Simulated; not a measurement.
# Na4O18Co2Ge2Zn4P2, r2SCAN: a self-consistent calculation at fixed positions

Program: an electronic-structure code (development build), plane waves with its own PAW datasets. The cell is a stack of two films. It was generated, and needn't be a real material.

## Input

Lengths are in Å, energies in eV and positions fractional. Keys for the starting density, mixing and convergence are left out.

```yaml
crystal:
  lattice:
    - [5.482326, -0.015914, -0.099701]
    - [-0.128997, 5.398812, -0.014531]
    - [-0.248293, -0.041701, 13.511407]
  atoms:
    - { symbol: Na, position: [0.45934, 0.626211, 0.190498] }
    - { symbol: Na, position: [0.831762, 0.133911, 0.445084] }
    - { symbol: O, position: [0.524956, 0.073263, 0.181319] }
    - { symbol: O, position: [0.76007, 0.571936, 0.42679] }
    - { symbol: O, position: [0.299775, 0.568281, 0.342158] }
    - { symbol: O, position: [0.990595, 0.068345, 0.09037] }
    - { symbol: O, position: [0.348143, 0.509312, 0.043404] }
    - { symbol: O, position: [0.940619, 0.014946, 0.296073] }
    - { symbol: Na, position: [0.321499, 0.138958, 0.311089] }
    - { symbol: Na, position: [0.966234, 0.651761, 0.060649] }
    - { symbol: Co, position: [0.324639, 0.150619, 0.067922], spin: 3.0 }
    - { symbol: Co, position: [0.95753, 0.647403, 0.317352], spin: 3.0 }
    - { symbol: O, position: [0.437149, 0.991765, 0.451932] }
    - { symbol: O, position: [0.850634, 0.485625, 0.203788] }
    - { symbol: Ge, position: [0.827547, 0.160371, 0.190069] }
    - { symbol: Ge, position: [0.463288, 0.653573, 0.436781] }
    - { symbol: Zn, position: [0.379845, 0.848735, 0.756656] }
    - { symbol: Zn, position: [0.598864, 0.348427, 0.756227] }
    - { symbol: Zn, position: [0.097045, 0.293934, 0.610832] }
    - { symbol: Zn, position: [0.87863, 0.906571, 0.897755] }
    - { symbol: P, position: [0.88984, 0.793356, 0.651606] }
    - { symbol: P, position: [0.091807, 0.404048, 0.859855] }
    - { symbol: O, position: [0.85563, 0.040979, 0.587926] }
    - { symbol: O, position: [0.116698, 0.158487, 0.917237] }
    - { symbol: O, position: [0.040289, 0.616152, 0.58055] }
    - { symbol: O, position: [0.940846, 0.584669, 0.929116] }
    - { symbol: O, position: [0.619511, 0.671844, 0.678928] }
    - { symbol: O, position: [0.35373, 0.535863, 0.834031] }
    - { symbol: O, position: [0.941689, 0.356797, 0.752406] }
    - { symbol: O, position: [0.040449, 0.855249, 0.755981] }
    - { symbol: O, position: [0.39427, 0.160639, 0.660774] }
    - { symbol: O, position: [0.57452, 0.037889, 0.846598] }
kpoints:
  mp_grid: { grid: [4, 4, 2], shift: [0.5, 0.0, 0.5] }
magnetization:
  spin_polarized: true
scf:
  occupations: { method: fermi_dirac }
hamiltonian:
  pseudopotentials: { kind: paw }
  xc: r2scan
basis:
  ecutwfc: 500
```

## Result

- Free energy: -49879.9786 eV per cell, -1558.7493 eV per atom (its zero depends on the PAW datasets)
- Energy extrapolated to zero smearing: -49879.9129 eV per cell
- Valence electrons: 264
- k-points at the start of the run: 16
- Spin: collinear

Electrons near each atom are the smooth valence density's integral over a sphere (radii in Å: Na 1.40, O 0.95, Co 1.39, Ge 1.40, Zn 1.40, P 1.39). The spheres may overlap, only waves up to 11 Å⁻¹ are summed, and the values aren't ionic charges. The spin moments are the program's own, from other spheres that don't overlap.

| Atom | Electrons | Spin moment, μB |
|---|---|---|
| Na 1 | 8.50 | 0.00 |
| Na 2 | 8.65 | 0.00 |
| O 3 | 5.84 | 0.09 |
| O 4 | 5.78 | 0.06 |
| O 5 | 5.93 | 0.05 |
| O 6 | 5.81 | 0.11 |
| O 7 | 5.50 | 0.69 |
| O 8 | 5.81 | 0.06 |
| Na 9 | 8.65 | 0.00 |
| Na 10 | 9.05 | 0.00 |
| Co 11 | 16.55 | 2.63 |
| Co 12 | 17.01 | 2.38 |
| O 13 | 5.61 | 0.04 |
| O 14 | 5.83 | 0.09 |
| Ge 15 | 15.32 | 0.01 |
| Ge 16 | 14.82 | 0.00 |
| Zn 17 | 12.19 | 0.05 |
| Zn 18 | 11.95 | 0.04 |
| Zn 19 | 12.11 | 0.01 |
| Zn 20 | 12.08 | 0.01 |
| P 21 | 8.02 | 0.00 |
| P 22 | 8.32 | 0.00 |
| O 23 | 5.90 | 0.01 |
| O 24 | 5.94 | 0.03 |
| O 25 | 5.87 | 0.00 |
| O 26 | 5.96 | 0.01 |
| O 27 | 5.83 | 0.01 |
| O 28 | 5.85 | 0.02 |
| O 29 | 5.87 | 0.03 |
| O 30 | 5.89 | 0.02 |
| O 31 | 5.57 | 0.50 |
| O 32 | 5.67 | 0.22 |

Long-wave Fourier components of the smooth valence density, as its integral over the cell times exp(-iG·r), in electrons:

| h k l | d, Å | Re | Im |
|---|---|---|---|
| 0 0 1 | 13.505 | 2.37 | -4.28 |
| 0 0 2 | 6.752 | -29.1 | 3.02 |
| 1 0 0 | 5.478 | 18.3 | 0.03 |
| 0 1 0 | 5.398 | 3.48 | -3.14 |
| 1 0 -1 | 5.142 | 1.52 | -5.49 |
| 0 1 -1 | 5.024 | 10.1 | -15.9 |
| 1 0 1 | 5.012 | 11.2 | -14.7 |
| 0 1 1 | 5.002 | 11.2 | -10.1 |
| 0 0 3 | 4.502 | 1.49 | -21.6 |
| 1 0 -2 | 4.332 | 13.5 | -10.4 |
| 0 1 -2 | 4.229 | 32.9 | 7.19 |
| 0 1 2 | 4.204 | -26.5 | -7.42 |
| 1 0 2 | 4.179 | 2.75 | -11.5 |
| 1 -1 0 | 3.898 | 4.62 | -0.01 |

This state isn't known to be the ground state.
